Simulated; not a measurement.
# VP, PBE +U with spin-orbit coupling: a self-consistent calculation at fixed positions

Program: an electronic-structure code (development build), plane waves with its own PAW datasets. The cell is a known structure type with other elements put in, at an estimated volume. It was generated, and needn't be a real material.

## Input

Lengths are in Å, energies in eV and positions fractional. Keys for the starting density, mixing and convergence are left out.

```yaml
crystal:
  lattice:
    - [0.0, 2.76842105, 2.76842105]
    - [2.76842105, 0.0, 2.76842105]
    - [2.76842105, 2.76842105, 0.0]
  atoms:
    - { symbol: V, position: [0.0, 0.0, 0.0] }
    - { symbol: P, position: [0.25, 0.25, 0.25] }
kpoints:
  mp_grid: { grid: [6, 6, 6], shift: [0.0, 0.0, 0.0] }
magnetization:
  noncollinear: true
  spin_orbit: true
scf:
  occupations: { method: fermi_dirac }
hamiltonian:
  pseudopotentials: { kind: paw_fr }
  xc: pbe
  hubbard:
    projectors: all-electron-ortho-atomic
    sites: [{ species: V, l: d, u_eff: 6.7 }]
basis:
  ecutwfc: 420
```

## Result

- Free energy: -3662.3563 eV per cell, -1831.1782 eV per atom (its zero depends on the PAW datasets)
- Energy extrapolated to zero smearing: -3662.3561 eV per cell
- Valence electrons: 18
- k-points at the start of the run: 112 (the crystal's symmetry wasn't imposed)
- Spin: spinor wavefunctions, with every site's spin moment under 0.01 μB

Electrons near each atom are the smooth valence density's integral over a sphere (radii in Å: V 1.40, P 1.39). The spheres may overlap, only waves up to 11 Å⁻¹ are summed, and the values aren't ionic charges.

| Atom | Electrons |
|---|---|
| V 1 | 12.01 |
| P 2 | 4.87 |

Eigenvalues of the Hubbard occupation matrices (spin and orbital together):

- V 1 3d: 0.05 0.05 0.21 0.21 0.22 0.22 0.22 0.22 0.98 0.98

Long-wave Fourier components of the smooth valence density, as the integral over the cell of the density times exp(-iG·r), in electrons:

| h k l | d, Å | Re | Im |
|---|---|---|---|
| 0 0 1 | 3.197 | 8.56 | -2.20 |
| 0 1 0 | 3.197 | 8.56 | -2.20 |
| 1 0 0 | 3.197 | 8.56 | -2.20 |
| 1 1 1 | 3.197 | 8.55 | 2.19 |
| 0 1 1 | 2.768 | 6.27 | 0.00 |
| 1 0 1 | 2.768 | 6.27 | 0.00 |
| 1 1 0 | 2.768 | 6.27 | 0.00 |
| 0 1 -1 | 1.958 | 5.82 | 0.00 |
| 1 0 -1 | 1.958 | 5.82 | 0.00 |
| 1 1 2 | 1.958 | 5.81 | 0.00 |
| 1 2 1 | 1.958 | 5.81 | 0.00 |
| 1 -1 0 | 1.958 | 5.82 | 0.00 |
| 2 1 1 | 1.958 | 5.81 | 0.00 |
| 0 1 2 | 1.669 | 4.49 | -0.16 |

A later search on this cell and these settings reached a state 749 meV per atom lower, so the state above isn't the ground state.
